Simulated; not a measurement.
# Pa2Rh6, r2SCAN: a self-consistent calculation at fixed positions

Program: an electronic-structure code (development build), plane waves with its own PAW datasets. The cell is a known structure type with other elements put in, at an estimated volume. It was generated, and needn't be a real material.

## Input

Lengths are in Å, energies in eV and positions fractional. Keys for the starting density, mixing and convergence are left out.

```yaml
crystal:
  lattice:
    - [5.80952, 0.0, 0.0]
    - [-2.90476, 5.031195, 0.0]
    - [0.0, 0.0, 4.634405]
  atoms:
    - { symbol: Pa, position: [0.3333, 0.6667, 0.25] }
    - { symbol: Pa, position: [0.6666, 0.3333, 0.75] }
    - { symbol: Rh, position: [0.833, 0.666, 0.25] }
    - { symbol: Rh, position: [0.167, 0.833, 0.75] }
    - { symbol: Rh, position: [0.334, 0.167, 0.25] }
    - { symbol: Rh, position: [0.167, 0.334, 0.75] }
    - { symbol: Rh, position: [0.833, 0.167, 0.25] }
    - { symbol: Rh, position: [0.666, 0.833, 0.75] }
kpoints:
  mp_grid: { grid: [4, 4, 4], shift: [0.0, 0.0, 0.0] }
magnetization:
  spin_polarized: false
scf:
  occupations: { method: gaussian, width: 0.0559 }
  lower_state_search: "off"
hamiltonian:
  pseudopotentials: { kind: paw }
  xc: r2scan
basis:
  ecutwfc: 500
```

## Result

- Free energy: -65813.4383 eV per cell, -8226.6798 eV per atom (its zero depends on the PAW datasets)
- Energy extrapolated to zero smearing: -65813.4271 eV per cell
- Valence electrons: 128
- k-points at the start of the run: 21
- Spin: not polarised

Electrons near each atom are the smooth valence density's integral over a sphere (radii in Å: Pa 1.40, Rh 1.40). The spheres may overlap, only waves up to 11 Å⁻¹ are summed, and the values aren't ionic charges.

| Atom | Electrons |
|---|---|
| Pa 1 | 9.87 |
| Pa 2 | 9.87 |
| Rh 3 | 16.38 |
| Rh 4 | 16.38 |
| Rh 5 | 16.38 |
| Rh 6 | 16.38 |
| Rh 7 | 16.38 |
| Rh 8 | 16.38 |

Long-wave Fourier components of the smooth valence density, as the integral over the cell of the density times exp(-iG·r), in electrons:

| h k l | d, Å | Re | Im |
|---|---|---|---|
| 0 1 0 | 5.031 | 5.30 | 0.00 |
| 1 0 0 | 5.031 | 5.30 | 0.00 |
| 1 -1 0 | 5.031 | 5.30 | 0.00 |
| 0 1 1 | 3.409 | -10.7 | 0.00 |
| 0 1 -1 | 3.409 | 10.7 | 0.00 |
| 1 0 1 | 3.409 | 10.7 | 0.00 |
| 1 0 -1 | 3.409 | -10.7 | 0.00 |
| 1 -1 1 | 3.409 | -10.7 | 0.00 |
| 1 -1 -1 | 3.409 | 10.7 | 0.00 |
| 1 1 0 | 2.905 | -12.1 | 0.00 |
| 1 -2 0 | 2.905 | -12.1 | 0.00 |
| 2 -1 0 | 2.905 | -12.1 | 0.01 |
| 0 2 0 | 2.516 | -30.2 | 0.00 |
| 2 0 0 | 2.516 | -30.2 | 0.00 |

This state isn't known to be the ground state.
